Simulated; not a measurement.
# Br2Ru, r2SCAN: a self-consistent calculation at fixed positions

Program: an electronic-structure code (development build), plane waves with its own PAW datasets. The cell is a known structure type with other elements put in, at an estimated volume. It was generated, and needn't be a real material.

## Input

Lengths are in Å, energies in eV and positions fractional. Keys for the starting density, mixing and convergence are left out.

```yaml
crystal:
  lattice:
    - [0.0, 3.2414753, 3.2414753]
    - [3.2414753, 0.0, 3.2414753]
    - [3.2414753, 3.2414753, 0.0]
  atoms:
    - { symbol: Br, position: [0.25, 0.25, 0.25] }
    - { symbol: Br, position: [0.75, 0.75, 0.75] }
    - { symbol: Ru, position: [0.0, 0.0, 0.0] }
kpoints:
  mp_grid: { grid: [5, 5, 5], shift: [0.0, 0.0, 0.0] }
magnetization:
  spin_polarized: false
scf:
  occupations: { method: fermi_dirac }
  lower_state_search: "off"
hamiltonian:
  pseudopotentials: { kind: paw }
  xc: r2scan
basis:
  ecutwfc: 500
```

## Result

- Free energy: -11475.1421 eV per cell, -3825.0474 eV per atom (its zero depends on the PAW datasets)
- Energy extrapolated to zero smearing: -11475.0972 eV per cell
- Valence electrons: 30
- k-points at the start of the run: 10
- Spin: not polarised

Electrons near each atom are the smooth valence density's integral over a sphere (radii in Å: Br 1.40, Ru 1.40). The spheres may overlap, only waves up to 11 Å⁻¹ are summed, and the values aren't ionic charges.

| Atom | Electrons |
|---|---|
| Br 1 | 6.08 |
| Br 2 | 6.08 |
| Ru 3 | 14.70 |

Long-wave Fourier components of the smooth valence density, as its integral over the cell times exp(-iG·r), in electrons:

| h k l | d, Å | Re | Im |
|---|---|---|---|
| 0 0 1 | 3.743 | 11.4 | 0.00 |
| 0 1 0 | 3.743 | 11.4 | 0.00 |
| 1 0 0 | 3.743 | 11.4 | 0.00 |
| 1 1 1 | 3.743 | 11.4 | 0.00 |
| 0 1 1 | 3.241 | 3.85 | 0.00 |
| 1 0 1 | 3.241 | 3.85 | 0.00 |
| 1 1 0 | 3.241 | 3.85 | 0.00 |
| 0 1 -1 | 2.292 | 9.96 | 0.00 |
| 1 0 -1 | 2.292 | 9.96 | 0.00 |
| 1 1 2 | 2.292 | 9.96 | 0.00 |
| 1 -1 0 | 2.292 | 9.96 | 0.00 |
| 1 2 1 | 2.292 | 9.96 | 0.00 |
| 2 1 1 | 2.292 | 9.96 | 0.00 |
| 0 1 2 | 1.955 | 5.59 | 0.00 |

This state isn't known to be the ground state.
